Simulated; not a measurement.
# Cu4SnMgF4P2N2, r2SCAN: a self-consistent calculation at fixed positions

Program: an electronic-structure code (development build), plane waves with its own PAW datasets. The cell is a stack of two films. It was generated, and needn't be a real material.

## Input

Lengths are in Å, energies in eV and positions fractional. Keys for the starting density, mixing and convergence are left out.

```yaml
crystal:
  lattice:
    - [5.040763, -0.092845, 0.085931]
    - [-0.095207, 5.161494, -0.020712]
    - [0.15986, -0.037575, 9.048186]
  atoms:
    - { symbol: Cu, position: [0.489625, 0.60095, 0.046909] }
    - { symbol: Cu, position: [0.503146, 0.102622, 0.055693] }
    - { symbol: Cu, position: [0.75592, 0.861855, 0.23879] }
    - { symbol: Cu, position: [0.25304, 0.831177, 0.240026] }
    - { symbol: Sn, position: [0.505583, 0.351407, 0.326823] }
    - { symbol: Mg, position: [0.991432, 0.357323, 0.138162] }
    - { symbol: F, position: [0.869649, 0.269407, 0.698546] }
    - { symbol: F, position: [0.380611, 0.573659, 0.876988] }
    - { symbol: F, position: [0.865636, 0.909452, 0.586668] }
    - { symbol: F, position: [0.378619, 0.487864, 0.500561] }
    - { symbol: P, position: [0.941731, 0.988542, 0.741172] }
    - { symbol: P, position: [0.460001, 0.838202, 0.865193] }
    - { symbol: "N", position: [0.738977, 0.857814, 0.843272] }
    - { symbol: "N", position: [0.225039, 0.966873, 0.756485] }
kpoints:
  mp_grid: { grid: [4, 4, 2], shift: [0.5, 0.5, 0.5] }
magnetization:
  spin_polarized: false
scf:
  occupations: { method: cold, width: 0.0296 }
  lower_state_search: "off"
hamiltonian:
  pseudopotentials: { kind: paw }
  xc: r2scan
basis:
  ecutwfc: 500
```

## Result

- Free energy: -40010.3091 eV per cell, -2857.8792 eV per atom (its zero depends on the PAW datasets)
- Energy extrapolated to zero smearing: -40010.3091 eV per cell
- Valence electrons: 148
- k-points at the start of the run: 16
- Spin: not polarised

Electrons near each atom are the smooth valence density's integral over a sphere (radii in Å: Cu 1.40, Sn 1.40, Mg 1.40, F 0.96, P 1.39, N 1.02). The spheres may overlap, only waves up to 11 Å⁻¹ are summed, and the values aren't ionic charges.

| Atom | Electrons |
|---|---|
| Cu 1 | 19.86 |
| Cu 2 | 18.78 |
| Cu 3 | 18.41 |
| Cu 4 | 18.44 |
| Sn 5 | 12.51 |
| Mg 6 | 8.79 |
| F 7 | 6.87 |
| F 8 | 7.16 |
| F 9 | 6.92 |
| F 10 | 6.78 |
| P 11 | 10.21 |
| P 12 | 9.50 |
| N 13 | 5.79 |
| N 14 | 5.46 |

Long-wave Fourier components of the smooth valence density, as its integral over the cell times exp(-iG·r), in electrons:

| h k l | d, Å | Re | Im |
|---|---|---|---|
| 0 0 1 | 9.044 | 32.8 | -35.8 |
| 0 1 0 | 5.159 | 12.1 | 19.2 |
| 1 0 0 | 5.036 | -37.0 | 1.11 |
| 0 0 2 | 4.522 | -18.7 | -20.5 |
| 0 1 -1 | 4.495 | -9.38 | 8.19 |
| 0 1 1 | 4.467 | 12.1 | 5.22 |
| 1 0 1 | 4.466 | -30.3 | 14.5 |
| 1 0 -1 | 4.337 | -24.0 | -20.0 |
| 1 -1 0 | 3.671 | 8.67 | 16.2 |
| 1 1 0 | 3.539 | 17.6 | 9.58 |
| 1 -1 1 | 3.438 | -19.9 | 12.6 |
| 1 0 2 | 3.424 | -21.4 | -13.1 |
| 0 1 -2 | 3.413 | -18.9 | -7.26 |
| 0 1 2 | 3.388 | -29.0 | -24.3 |

This state isn't known to be the ground state.
